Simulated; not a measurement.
# Mo2Au4, PBEsol with spin-orbit coupling: a self-consistent calculation at fixed positions

Program: an electronic-structure code (development build), plane waves with its own PAW datasets. The cell is a known structure type with other elements put in, at an estimated volume. It was generated, and needn't be a real material.

## Input

Lengths are in Å, energies in eV and positions fractional. Keys for the starting density, mixing and convergence are left out.

```yaml
crystal:
  lattice:
    - [5.84535256, 0.0, 0.0]
    - [0.0, 5.84535256, 0.0]
    - [0.0, 0.0, 3.39291665]
  atoms:
    - { symbol: Mo, position: [0.0, 0.0, 0.0], spin: 2, spin_axis: [0.0, 0.0, 1.0] }
    - { symbol: Mo, position: [0.5, 0.5, 0.5], spin: 2, spin_axis: [0.0, 0.0, 1.0] }
    - { symbol: Au, position: [0.3018, 0.3018, 0.0] }
    - { symbol: Au, position: [0.1982, 0.8018, 0.5] }
    - { symbol: Au, position: [0.6982, 0.6982, 0.0] }
    - { symbol: Au, position: [0.8018, 0.1982, 0.5] }
kpoints:
  mp_grid: { grid: [3, 3, 5], shift: [0.0, 0.0, 0.5] }
magnetization:
  noncollinear: true
  spin_orbit: true
scf:
  occupations: { method: fermi_dirac }
hamiltonian:
  pseudopotentials: { kind: paw_fr }
  xc: pbesol
basis:
  ecutwfc: 420
```

## Result

- Free energy: -61963.3358 eV per cell, -10327.2226 eV per atom (its zero depends on the PAW datasets)
- Energy extrapolated to zero smearing: -61963.2484 eV per cell
- Valence electrons: 104
- k-points at the start of the run: 9
- Spin: spinor wavefunctions, with every site's spin moment under 0.01 μB

Electrons near each atom are the smooth valence density's integral over a sphere (radii in Å: Mo 1.40, Au 1.40). The spheres may overlap, only waves up to 11 Å⁻¹ are summed, and the values aren't ionic charges.

| Atom | Electrons |
|---|---|
| Mo 1 | 13.45 |
| Mo 2 | 13.45 |
| Au 3 | 18.21 |
| Au 4 | 18.21 |
| Au 5 | 18.21 |
| Au 6 | 18.21 |

Long-wave Fourier components of the smooth valence density, as its integral over the cell times exp(-iG·r), in electrons:

| h k l | d, Å | Re | Im |
|---|---|---|---|
| 1 1 0 | 4.133 | 25.8 | 0.00 |
| 1 -1 0 | 4.133 | 25.8 | 0.00 |
| 0 1 1 | 2.934 | 0.29 | 0.00 |
| 0 1 -1 | 2.934 | 0.29 | 0.00 |
| 1 0 1 | 2.934 | 0.29 | 0.00 |
| 1 0 -1 | 2.934 | 0.29 | 0.00 |
| 0 2 0 | 2.923 | -21.0 | 0.00 |
| 2 0 0 | 2.923 | -21.0 | 0.00 |
| 1 1 1 | 2.623 | -36.6 | 0.00 |
| 1 1 -1 | 2.623 | -36.6 | 0.00 |
| 1 -1 1 | 2.623 | 36.6 | 0.00 |
| 1 -1 -1 | 2.623 | 36.6 | 0.00 |
| 1 2 0 | 2.614 | 23.3 | 0.00 |
| 1 -2 0 | 2.614 | -23.3 | 0.00 |

This state isn't known to be the ground state.
